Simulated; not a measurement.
# O7SrAl2B2, PBE: a self-consistent calculation at fixed positions

Program: an electronic-structure code (development build), plane waves with its own PAW datasets. The cell is strained, with displaced atoms. It was generated, and needn't be a real material.

## Input

Lengths are in Å, energies in eV and positions fractional. Keys for the starting density, mixing and convergence are left out.

```yaml
crystal:
  lattice:
    - [2.456615, 4.439682, -0.057757]
    - [-2.494985, 4.461835, -0.0299]
    - [-0.032533, -3.049509, 7.96587]
  atoms:
    - { symbol: O, position: [0.501986, 0.483431, 0.489109] }
    - { symbol: O, position: [0.316217, 0.964561, 0.78973] }
    - { symbol: O, position: [0.514128, 0.323047, 0.799376] }
    - { symbol: O, position: [0.976015, 0.499469, 0.795476] }
    - { symbol: O, position: [0.470751, 0.03301, 0.19852] }
    - { symbol: O, position: [0.051897, 0.66361, 0.211851] }
    - { symbol: O, position: [0.679892, 0.485539, 0.211313] }
    - { symbol: Sr, position: [0.009685, 0.997635, 0.007094] }
    - { symbol: Al, position: [0.552859, 0.589605, 0.71772] }
    - { symbol: Al, position: [0.446224, 0.421407, 0.297921] }
    - { symbol: B, position: [0.724058, 0.712902, 0.191048] }
    - { symbol: B, position: [0.251693, 0.277794, 0.798115] }
kpoints:
  mp_grid: { grid: [4, 4, 3], shift: [0.5, 0.0, 0.5] }
magnetization:
  spin_polarized: false
scf:
  occupations: { method: fermi_dirac }
  lower_state_search: "off"
hamiltonian:
  pseudopotentials: { kind: paw }
  xc: pbe
basis:
  ecutwfc: 420
```

## Result

- Free energy: -8917.7707 eV per cell, -743.1476 eV per atom (its zero depends on the PAW datasets)
- Energy extrapolated to zero smearing: -8917.7707 eV per cell
- Valence electrons: 64
- k-points at the start of the run: 24
- Spin: not polarised

Electrons near each atom are the smooth valence density's integral over a sphere (radii in Å: O 0.95, Sr 1.40, Al 1.40, B 1.15). The spheres may overlap, only waves up to 11 Å⁻¹ are summed, and the values aren't ionic charges.

| Atom | Electrons |
|---|---|
| O 1 | 5.90 |
| O 2 | 5.93 |
| O 3 | 5.85 |
| O 4 | 6.03 |
| O 5 | 5.86 |
| O 6 | 5.84 |
| O 7 | 5.94 |
| Sr 8 | 8.02 |
| Al 9 | 3.98 |
| Al 10 | 5.09 |
| B 11 | 4.62 |
| B 12 | 5.35 |

Long-wave Fourier components of the smooth valence density, as its integral over the cell times exp(-iG·r), in electrons:

| h k l | d, Å | Re | Im |
|---|---|---|---|
| 0 0 1 | 7.935 | 12.6 | -0.78 |
| 1 1 -1 | 4.390 | -5.68 | -0.32 |
| 0 1 0 | 4.273 | -6.90 | -1.07 |
| 1 0 0 | 4.227 | -6.04 | -1.88 |
| 1 1 0 | 4.141 | 2.60 | -0.87 |
| 0 1 -1 | 4.080 | 2.26 | -0.54 |
| 1 0 -1 | 4.079 | 2.36 | -1.18 |
| 0 0 2 | 3.967 | -19.4 | 0.58 |
| 1 1 -2 | 3.599 | 18.1 | 0.23 |
| 0 1 1 | 3.509 | 17.3 | 0.93 |
| 1 0 1 | 3.458 | 16.4 | -0.24 |
| 1 0 -2 | 3.227 | 0.41 | 1.55 |
| 1 1 1 | 3.219 | -0.59 | -1.32 |
| 0 1 -2 | 3.208 | 0.80 | 1.92 |

This state isn't known to be the ground state.
